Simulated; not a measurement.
# Ca7S8, PBE: a self-consistent calculation at fixed positions

Program: an electronic-structure code (development build), plane waves with its own PAW datasets. The cell is a crystal's, with a point defect. It was generated, and needn't be a real material.

## Input

Lengths are in Å, energies in eV and positions fractional. Keys for the starting density, mixing and convergence are left out.

```yaml
crystal:
  lattice:
    - [0.0, 5.72992494, 5.72992494]
    - [5.72992494, 0.0, 5.72992494]
    - [5.72992494, 5.72992494, 0.0]
  atoms:
    - { symbol: Ca, position: [0.0, 0.0, 0.5] }
    - { symbol: Ca, position: [0.0, 0.5, 0.0] }
    - { symbol: Ca, position: [0.0, 0.5, 0.5] }
    - { symbol: Ca, position: [0.5, 0.0, 0.0] }
    - { symbol: Ca, position: [0.5, 0.0, 0.5] }
    - { symbol: Ca, position: [0.5, 0.5, 0.0] }
    - { symbol: Ca, position: [0.5, 0.5, 0.5] }
    - { symbol: S, position: [0.25, 0.25, 0.25] }
    - { symbol: S, position: [0.252444104, 0.252444104, 0.747555896], spin: 0.3333 }
    - { symbol: S, position: [0.252444104, 0.747555896, 0.252444104], spin: 0.3333 }
    - { symbol: S, position: [0.252444104, 0.747555896, 0.747555896], spin: 0.3333 }
    - { symbol: S, position: [0.747555896, 0.252444104, 0.252444104], spin: 0.3333 }
    - { symbol: S, position: [0.747555896, 0.252444104, 0.747555896], spin: 0.3333 }
    - { symbol: S, position: [0.747555896, 0.747555896, 0.252444104], spin: 0.3333 }
    - { symbol: S, position: [0.75, 0.75, 0.75] }
kpoints:
  mp_grid: { grid: [3, 3, 3], shift: [0.0, 0.0, 0.0] }
magnetization:
  spin_polarized: true
scf:
  occupations: { method: fermi_dirac, width: 0.0168 }
hamiltonian:
  pseudopotentials: { kind: paw }
  xc: pbe
basis:
  ecutwfc: 420
```

## Result

- Free energy: -19961.9253 eV per cell, -1330.7950 eV per atom (its zero depends on the PAW datasets)
- Energy extrapolated to zero smearing: -19961.9209 eV per cell
- Valence electrons: 118
- k-points at the start of the run: 4
- Spin: collinear
- Total spin moment of the cell: about 1.2 μB

Electrons near each atom are the smooth valence density's integral over a sphere (radii in Å: Ca 1.40, S 1.32). The spheres may overlap, only waves up to 11 Å⁻¹ are summed, and the values aren't ionic charges. The spin moments are the program's own, from other spheres that don't overlap.

| Atom | Electrons | Spin moment, μB |
|---|---|---|
| Ca 1 | 8.43 | 0.00 |
| Ca 2 | 8.43 | 0.00 |
| Ca 3 | 8.43 | 0.00 |
| Ca 4 | 8.43 | 0.00 |
| Ca 5 | 8.43 | 0.00 |
| Ca 6 | 8.43 | 0.00 |
| Ca 7 | 8.50 | 0.01 |
| S 8 | 5.37 | 0.01 |
| S 9 | 5.27 | 0.15 |
| S 10 | 5.27 | 0.15 |
| S 11 | 5.27 | 0.15 |
| S 12 | 5.27 | 0.15 |
| S 13 | 5.27 | 0.15 |
| S 14 | 5.27 | 0.15 |
| S 15 | 5.37 | 0.01 |

Long-wave Fourier components of the smooth valence density, as its integral over the cell times exp(-iG·r), in electrons:

| h k l | d, Å | Re | Im |
|---|---|---|---|
| 0 0 1 | 6.616 | -8.95 | 0.00 |
| 0 1 0 | 6.616 | -8.95 | 0.00 |
| 1 0 0 | 6.616 | -8.95 | 0.00 |
| 1 1 1 | 6.616 | -8.95 | 0.00 |
| 0 1 1 | 5.730 | -8.00 | 0.00 |
| 1 0 1 | 5.730 | -8.00 | 0.00 |
| 1 1 0 | 5.730 | -8.00 | 0.00 |
| 0 1 -1 | 4.052 | -6.75 | 0.00 |
| 1 0 -1 | 4.052 | -6.75 | 0.00 |
| 1 1 2 | 4.052 | -6.75 | 0.00 |
| 1 2 1 | 4.052 | -6.75 | 0.00 |
| 1 -1 0 | 4.052 | -6.75 | 0.00 |
| 2 1 1 | 4.052 | -6.75 | 0.00 |
| 0 1 2 | 3.455 | -6.07 | 0.00 |

This state isn't known to be the ground state.
